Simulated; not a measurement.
# La2Se6Yb2, r2SCAN +U: a self-consistent calculation at fixed positions

Program: an electronic-structure code (development build), plane waves with its own PAW datasets. The cell is strained, with displaced atoms. It was generated, and needn't be a real material.

## Input

Lengths are in Å, energies in eV and positions fractional. Keys for the starting density, mixing and convergence are left out.

```yaml
crystal:
  lattice:
    - [4.203519, 0.180773, -0.005154]
    - [1.810366, -6.190014, 0.073651]
    - [0.012604, 0.11564, -10.203415]
  atoms:
    - { symbol: La, position: [0.750551, 0.507173, 0.739617] }
    - { symbol: La, position: [0.258167, 0.490575, 0.246449] }
    - { symbol: Se, position: [0.068701, 0.845876, 0.74712] }
    - { symbol: Se, position: [0.91597, 0.169768, 0.247209] }
    - { symbol: Yb, position: [0.983613, 0.000364, 0.999957] }
    - { symbol: Yb, position: [0.006803, 0.998931, 0.494123] }
    - { symbol: Se, position: [0.360617, 0.281461, 0.947162] }
    - { symbol: Se, position: [0.643033, 0.718634, 0.434547] }
    - { symbol: Se, position: [0.648715, 0.710797, 0.064597] }
    - { symbol: Se, position: [0.351767, 0.282331, 0.561199] }
kpoints:
  mp_grid: { grid: [5, 3, 2], shift: [0.0, 0.0, 0.0] }
magnetization:
  spin_polarized: false
scf:
  occupations: { method: fermi_dirac, width: 0.0379 }
hamiltonian:
  pseudopotentials: { kind: paw }
  xc: r2scan
  hubbard: { projectors: atomic, sites: [{ species: Yb, l: f, u_eff: 5.89 }] }
basis:
  ecutwfc: 500
```

## Result

- Free energy: -73028.0831 eV per cell, -7302.8083 eV per atom (its zero depends on the PAW datasets)
- Energy extrapolated to zero smearing: -73028.0643 eV per cell
- Valence electrons: 166
- k-points at the start of the run: 16
- Spin: not polarised

Electrons near each atom are the smooth valence density's integral over a sphere (radii in Å: La 1.40, Se 1.40, Yb 1.40). The spheres may overlap, only waves up to 11 Å⁻¹ are summed, and the values aren't ionic charges.

| Atom | Electrons |
|---|---|
| La 1 | 8.09 |
| La 2 | 8.13 |
| Se 3 | 15.18 |
| Se 4 | 15.23 |
| Yb 5 | 22.18 |
| Yb 6 | 22.17 |
| Se 7 | 15.06 |
| Se 8 | 15.11 |
| Se 9 | 15.07 |
| Se 10 | 15.11 |

Eigenvalues of the Hubbard occupation matrices (for one spin):

- Yb 5 4f: 0.91 0.98 0.99 1.00 1.00 1.00 1.00
- Yb 6 4f: 0.91 0.98 0.99 1.00 1.00 1.00 1.00

Long-wave Fourier components of the smooth valence density, as the integral over the cell of the density times exp(-iG·r), in electrons:

| h k l | d, Å | Re | Im |
|---|---|---|---|
| 0 0 1 | 10.201 | -0.10 | -2.32 |
| 0 1 0 | 6.261 | 29.7 | -0.91 |
| 0 1 -1 | 5.392 | 3.92 | -1.98 |
| 0 1 1 | 5.281 | -4.47 | -0.09 |
| 0 0 2 | 5.101 | 38.6 | -1.75 |
| 1 0 0 | 4.085 | 28.9 | 2.46 |
| 0 1 -2 | 4.000 | 29.5 | -3.61 |
| 0 1 2 | 3.910 | 26.7 | 1.63 |
| 1 1 0 | 3.871 | 26.0 | 1.07 |
| 1 0 1 | 3.804 | 14.9 | 3.73 |
| 1 0 -1 | 3.781 | -15.7 | 2.10 |
| 1 1 -1 | 3.627 | 16.6 | 3.37 |
| 1 1 1 | 3.612 | -15.9 | 2.94 |
| 0 0 3 | 3.400 | 2.54 | -3.34 |

This state isn't known to be the ground state.
